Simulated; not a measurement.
# Ru2Sn8Mg2, PBE: a self-consistent calculation at fixed positions

Program: an electronic-structure code (development build), plane waves with its own PAW datasets. The cell is strained, with displaced atoms. It was generated, and needn't be a real material.

## Input

Lengths are in Å, energies in eV and positions fractional. Keys for the starting density, mixing and convergence are left out.

```yaml
crystal:
  lattice:
    - [0.007737, 6.665325, 0.096403]
    - [6.718756, 0.007737, -0.030195]
    - [3.388266, 3.256653, -5.466251]
  atoms:
    - { symbol: Ru, position: [0.25845, 0.232512, 0.483075] }
    - { symbol: Ru, position: [0.788702, 0.762605, 0.471925] }
    - { symbol: Sn, position: [0.707431, 0.516146, 0.27836] }
    - { symbol: Sn, position: [0.523984, 0.014214, 0.29321] }
    - { symbol: Sn, position: [0.033123, 0.205618, 0.246484] }
    - { symbol: Sn, position: [0.257977, 0.702743, 0.240292] }
    - { symbol: Sn, position: [0.772689, 0.304864, 0.73603] }
    - { symbol: Sn, position: [0.030288, 0.827493, 0.682336] }
    - { symbol: Sn, position: [0.455455, 0.974244, 0.796504] }
    - { symbol: Sn, position: [0.33544, 0.496623, 0.661373] }
    - { symbol: Mg, position: [0.99891, 0.941705, 0.979846] }
    - { symbol: Mg, position: [0.501309, 0.484898, 0.978006] }
kpoints:
  mp_grid: { grid: [3, 3, 4], shift: [0.0, 0.5, 0.0] }
magnetization:
  spin_polarized: false
scf:
  occupations: { method: fermi_dirac }
  lower_state_search: "off"
hamiltonian:
  pseudopotentials: { kind: paw }
  xc: pbe
basis:
  ecutwfc: 420
```

## Result

- Free energy: -63797.1540 eV per cell, -5316.4295 eV per atom (its zero depends on the PAW datasets)
- Energy extrapolated to zero smearing: -63797.1043 eV per cell
- Valence electrons: 164
- k-points at the start of the run: 19
- Spin: not polarised

Electrons near each atom are the smooth valence density's integral over a sphere (radii in Å: Ru 1.40, Sn 1.40, Mg 1.40). The spheres may overlap, only waves up to 11 Å⁻¹ are summed, and the values aren't ionic charges.

| Atom | Electrons |
|---|---|
| Ru 1 | 15.36 |
| Ru 2 | 15.21 |
| Sn 3 | 12.42 |
| Sn 4 | 12.40 |
| Sn 5 | 12.32 |
| Sn 6 | 12.50 |
| Sn 7 | 12.38 |
| Sn 8 | 12.50 |
| Sn 9 | 12.49 |
| Sn 10 | 12.40 |
| Mg 11 | 9.31 |
| Mg 12 | 9.19 |

Long-wave Fourier components of the smooth valence density, as its integral over the cell times exp(-iG·r), in electrons:

| h k l | d, Å | Re | Im |
|---|---|---|---|
| 1 0 0 | 5.773 | -5.26 | -5.24 |
| 0 1 1 | 5.756 | 3.99 | 2.36 |
| 0 1 0 | 5.710 | 3.27 | 3.42 |
| 1 0 1 | 5.627 | -1.93 | 0.66 |
| 0 0 1 | 5.497 | -22.5 | -4.23 |
| 1 1 1 | 4.737 | 12.4 | 5.92 |
| 1 -1 0 | 4.725 | 17.1 | -8.87 |
| 1 -1 -1 | 3.632 | -19.3 | 3.72 |
| 1 1 0 | 3.614 | 5.33 | -0.61 |
| 1 1 2 | 3.564 | -2.84 | -2.97 |
| 1 -1 1 | 3.537 | -3.61 | -1.16 |
| 0 2 1 | 3.359 | 0.26 | 11.3 |
| 2 0 1 | 3.332 | 15.7 | 1.28 |
| 1 0 -1 | 3.251 | -4.02 | 2.03 |

This state isn't known to be the ground state.
